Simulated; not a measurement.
# Ge2Zr2S2, a composed functional: a self-consistent calculation at fixed positions

Program: an electronic-structure code (development build), plane waves with its own PAW datasets. The cell is a crystal's, with a point defect. It was generated, and needn't be a real material.

## Input

Lengths are in Å, energies in eV and positions fractional. Keys for the starting density, mixing and convergence are left out.

```yaml
crystal:
  lattice:
    - [3.718602, 0.043578, -0.009055]
    - [0.043578, 3.599178, 0.018183]
    - [-0.020066, 0.040294, 8.03826]
  atoms:
    - { symbol: Ge, position: [0.008415, 0.025961, 0.007154] }
    - { symbol: Zr, position: [0.495231, 0.480552, 0.00176] }
    - { symbol: Zr, position: [0.041086, 0.477258, 0.291484] }
    - { symbol: Ge, position: [0.461581, 0.022445, 0.711518] }
    - { symbol: S, position: [0.038615, 0.48055, 0.623418] }
    - { symbol: S, position: [0.545849, 0.002944, 0.382179] }
kpoints:
  mp_grid: { grid: [3, 3, 1], shift: [0, 0, 0] }
magnetization:
  spin_polarized: false
scf:
  occupations: { method: fermi_dirac }
hamiltonian:
  pseudopotentials: { kind: paw }
  xc:
    exchange: pbe
    correlation: pbe
    exx: [{ coeff: 0.2, omega: 0.881 }, { coeff: 0.111 }]
basis:
  ecutwfc: 420
```

## Result

The hybrid ran on the mesh above. Its free energy and density were then corrected to a 5×5×3 mesh, by adding the change that a PBE run showed between the two meshes.

- Free energy: -18769.7888 eV per cell, -3128.2981 eV per atom (its zero depends on the PAW datasets)
- Valence electrons: 64
- k-points at the start of the run: 5
- Spin: not polarised

Electrons near each atom are the smooth valence density's integral over a sphere (radii in Å: Ge 1.40, Zr 1.40, S 1.32). The spheres may overlap, only waves up to 11 Å⁻¹ are summed, and the values aren't ionic charges.

| Atom | Electrons |
|---|---|
| Ge 1 | 13.48 |
| Zr 2 | 10.37 |
| Zr 3 | 10.12 |
| Ge 4 | 12.83 |
| S 5 | 5.37 |
| S 6 | 5.42 |

Long-wave Fourier components of the smooth valence density, as the integral over the cell of the density times exp(-iG·r), in electrons:

| h k l | d, Å | Re | Im |
|---|---|---|---|
| 0 0 1 | 8.038 | 10.2 | 1.80 |
| 0 0 2 | 4.019 | 2.95 | -2.59 |
| 1 0 0 | 3.718 | 0.17 | -5.05 |
| 0 1 0 | 3.598 | 6.82 | -5.65 |
| 1 0 -1 | 3.381 | 2.61 | 12.2 |
| 1 0 1 | 3.368 | 6.15 | -11.9 |
| 0 1 1 | 3.297 | 3.39 | 9.90 |
| 0 1 -1 | 3.272 | 2.24 | -13.1 |
| 1 0 -2 | 2.736 | 8.78 | 0.80 |
| 1 0 2 | 2.722 | 5.58 | 4.11 |
| 0 1 2 | 2.694 | -0.08 | -3.41 |
| 0 0 3 | 2.679 | 26.4 | -4.74 |
| 0 1 -2 | 2.667 | 1.09 | 2.71 |
| 1 1 0 | 2.617 | -4.13 | -0.61 |

This state isn't known to be the ground state.
